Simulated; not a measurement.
# Cd2HgP2, a composed functional: a self-consistent calculation at fixed positions

Program: an electronic-structure code (development build), plane waves with its own PAW datasets. The cell is a crystal's, with a point defect. It was generated, and needn't be a real material.

## Input

Lengths are in Å, energies in eV and positions fractional. Keys for the starting density, mixing and convergence are left out.

```yaml
crystal:
  lattice:
    - [2.193878, 3.810375, 0.006988]
    - [-2.195907, 3.811547, 0.008916]
    - [-0.003203, 0.015253, 7.272933]
  atoms:
    - { symbol: Cd, position: [0.992, 0.968711, 0.981295] }
    - { symbol: Hg, position: [0.330952, 0.311381, 0.613362] }
    - { symbol: Cd, position: [0.666096, 0.715474, 0.375814] }
    - { symbol: P, position: [0.368354, 0.328954, 0.252571] }
    - { symbol: P, position: [0.668593, 0.67214, 0.723496] }
kpoints:
  mp_grid: { grid: [5, 5, 3], shift: [0.0, 0.0, 0.0] }
magnetization:
  spin_polarized: false
scf:
  occupations: { method: tetrahedron }
  lower_state_search: "off"
hamiltonian:
  pseudopotentials: { kind: paw }
  xc: { exchange: b88, correlation: lda }
basis:
  ecutwfc: 420
```

## Result

- Free energy: -32152.8293 eV per cell, -6430.5659 eV per atom (its zero depends on the PAW datasets)
- Valence electrons: 70
- k-points at the start of the run: 38
- Spin: not polarised

Electrons near each atom are the smooth valence density's integral over a sphere (radii in Å: Cd 1.40, Hg 1.40, P 1.39). The spheres may overlap, only waves up to 11 Å⁻¹ are summed, and the values aren't ionic charges.

| Atom | Electrons |
|---|---|
| Cd 1 | 18.50 |
| Hg 2 | 18.70 |
| Cd 3 | 18.84 |
| P 4 | 4.41 |
| P 5 | 4.45 |

Long-wave Fourier components of the smooth valence density, as its integral over the cell times exp(-iG·r), in electrons:

| h k l | d, Å | Re | Im |
|---|---|---|---|
| 0 0 1 | 7.273 | -9.37 | 1.03 |
| 1 1 0 | 3.811 | -8.01 | 5.12 |
| 0 1 0 | 3.805 | 3.61 | 4.37 |
| 1 0 0 | 3.803 | -2.77 | 1.58 |
| 0 0 2 | 3.636 | 11.8 | 3.60 |
| 1 1 1 | 3.381 | 18.0 | 5.77 |
| 0 1 1 | 3.375 | 34.2 | 2.58 |
| 1 0 1 | 3.372 | 37.6 | 3.49 |
| 1 1 -1 | 3.370 | 38.4 | -0.36 |
| 1 0 -1 | 3.368 | 11.9 | -2.33 |
| 0 1 -1 | 3.367 | 6.46 | 1.53 |
| 1 1 2 | 2.636 | 27.2 | 4.73 |
| 0 1 2 | 2.633 | -10.1 | 5.50 |
| 1 0 2 | 2.630 | -7.42 | 1.39 |

This state isn't known to be the ground state.
